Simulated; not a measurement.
# Ba3MgTa2O9, r2SCAN: a self-consistent calculation at fixed positions

Program: an electronic-structure code (development build), plane waves with its own PAW datasets. The cell is a slab in vacuum. It was generated, and needn't be a real material.

## Input

Lengths are in Å, energies in eV and positions fractional. Keys for the starting density, mixing and convergence are left out.

```yaml
crystal:
  lattice:
    - [7.160746, 0.0, 0.0]
    - [-0.115409, -5.8593, 0.0]
    - [0.0, 0.0, 21.22901983]
  atoms:
    - { symbol: Ba, position: [0.659525, 0.382373, 0.52339803] }
    - { symbol: Ba, position: [0.33061, 0.899848, 0.59927828] }
    - { symbol: Ba, position: [0.000629, 0.88026, 0.44028121] }
    - { symbol: Mg, position: [0.507952, 0.896859, 0.43633842] }
    - { symbol: Ta, position: [0.178213, 0.395263, 0.51952672] }
    - { symbol: Ta, position: [0.836353, 0.897021, 0.59947185] }
    - { symbol: O, position: [0.990576, 0.637113, 0.55999585] }
    - { symbol: O, position: [0.987761, 0.391685, 0.44087456] }
    - { symbol: O, position: [0.006316, 0.141971, 0.55961884] }
    - { symbol: O, position: [0.312739, 0.147923, 0.48548448] }
    - { symbol: O, position: [0.313023, 0.405924, 0.59960469] }
    - { symbol: O, position: [0.327034, 0.61739, 0.4831832] }
    - { symbol: O, position: [0.677151, 0.86912, 0.52734968] }
    - { symbol: O, position: [0.648998, 0.624328, 0.40434253] }
    - { symbol: O, position: [0.708167, 0.15378, 0.40039531] }
kpoints:
  mp_grid: { grid: [3, 3, 1], shift: [0.5, 0.0, 0.0] }
magnetization:
  spin_polarized: false
scf:
  occupations: { method: fermi_dirac }
  lower_state_search: "off"
hamiltonian:
  pseudopotentials: { kind: paw }
  xc: r2scan
efield:
  axis: 3
  dipole_correction: true
basis:
  ecutwfc: 500
```

## Result

- Free energy: -44831.9240 eV per cell, -2988.7949 eV per atom (its zero depends on the PAW datasets)
- Energy extrapolated to zero smearing: -44831.7676 eV per cell
- Valence electrons: 120
- k-points at the start of the run: 5
- Spin: not polarised

Electrons near each atom are the smooth valence density's integral over a sphere (radii in Å: Ba 1.40, Mg 1.40, Ta 1.40, O 0.95). The spheres may overlap, only waves up to 11 Å⁻¹ are summed, and the values aren't ionic charges.

| Atom | Electrons |
|---|---|
| Ba 1 | 7.35 |
| Ba 2 | 7.33 |
| Ba 3 | 7.33 |
| Mg 4 | 9.05 |
| Ta 5 | 12.00 |
| Ta 6 | 11.21 |
| O 7 | 5.68 |
| O 8 | 5.51 |
| O 9 | 5.71 |
| O 10 | 5.75 |
| O 11 | 5.67 |
| O 12 | 5.77 |
| O 13 | 5.68 |
| O 14 | 5.40 |
| O 15 | 5.36 |

Long-wave Fourier components of the smooth valence density, as its integral over the cell times exp(-iG·r), in electrons:

| h k l | d, Å | Re | Im |
|---|---|---|---|
| 0 0 1 | 21.229 | -108 | 7.25 |
| 0 0 2 | 10.614 | 76.1 | -10.6 |
| 1 0 0 | 7.159 | 3.79 | 0.19 |
| 0 0 3 | 7.076 | -37.3 | 8.80 |
| 1 0 1 | 6.784 | 2.50 | 6.90 |
| 1 0 -1 | 6.784 | -10.1 | -3.93 |
| 1 0 2 | 5.935 | -6.09 | -15.2 |
| 1 0 -2 | 5.935 | 13.2 | 3.87 |
| 0 1 0 | 5.859 | 5.15 | 4.95 |
| 0 1 1 | 5.648 | -4.47 | -1.51 |
| 0 1 -1 | 5.648 | -1.60 | -5.18 |
| 0 0 4 | 5.307 | 4.08 | -4.06 |
| 0 1 2 | 5.130 | -0.83 | -2.48 |
| 0 1 -2 | 5.130 | -3.47 | 1.18 |

This state isn't known to be the ground state.
